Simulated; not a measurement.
# PCo, a composed functional: a self-consistent calculation at fixed positions

Program: an electronic-structure code (development build), plane waves with its own PAW datasets. The cell is a known structure type with other elements put in, then strained and with its atoms displaced. It was generated, and needn't be a real material.

## Input

Lengths are in Å, energies in eV and positions fractional. Keys for the starting density, mixing and convergence are left out.

```yaml
crystal:
  lattice:
    - [-0.007903, 2.364371, 2.373681]
    - [2.390746, -0.027466, 2.393245]
    - [2.397524, 2.390713, -0.034245]
  atoms:
    - { symbol: P, position: [0.478099, 0.536335, 0.536124] }
    - { symbol: Co, position: [0.982491, 0.005656, 0.061954] }
kpoints:
  mp_grid: { grid: [6, 6, 6], shift: [0.0, 0.0, 0.5] }
magnetization:
  spin_polarized: false
scf:
  occupations: { method: fermi_dirac }
  lower_state_search: "off"
hamiltonian:
  pseudopotentials: { kind: paw }
  xc: { exchange: r2scan, correlation: pbesol }
basis:
  ecutwfc: 500
```

## Result

- Free energy: -5897.1900 eV per cell, -2948.5950 eV per atom (its zero depends on the PAW datasets)
- Energy extrapolated to zero smearing: -5897.1669 eV per cell
- Valence electrons: 22
- k-points at the start of the run: 108
- Spin: not polarised

Electrons near each atom are the smooth valence density's integral over a sphere (radii in Å: P 1.39, Co 1.39). The spheres may overlap, only waves up to 11 Å⁻¹ are summed, and the values aren't ionic charges.

| Atom | Electrons |
|---|---|
| P 1 | 4.72 |
| Co 2 | 16.80 |

Long-wave Fourier components of the smooth valence density, as its integral over the cell times exp(-iG·r), in electrons:

| h k l | d, Å | Re | Im |
|---|---|---|---|
| 0 0 1 | 2.793 | 9.76 | -4.32 |
| 0 1 0 | 2.783 | 10.7 | -0.04 |
| 1 0 0 | 2.753 | 10.6 | 1.12 |
| 1 1 1 | 2.740 | 10.1 | -3.28 |
| 1 1 0 | 2.400 | 11.9 | 0.76 |
| 0 1 1 | 2.398 | 10.8 | -4.93 |
| 1 0 1 | 2.391 | 11.4 | -3.13 |
| 0 1 -1 | 1.713 | 7.72 | 2.87 |
| 1 0 -1 | 1.702 | 7.17 | 3.92 |
| 1 -1 0 | 1.694 | 8.04 | 1.16 |
| 1 1 2 | 1.693 | 6.19 | -5.26 |
| 1 2 1 | 1.691 | 7.63 | -2.77 |
| 2 1 1 | 1.675 | 7.85 | -1.63 |
| 1 1 -1 | 1.458 | 6.35 | 3.09 |

This state isn't known to be the ground state.
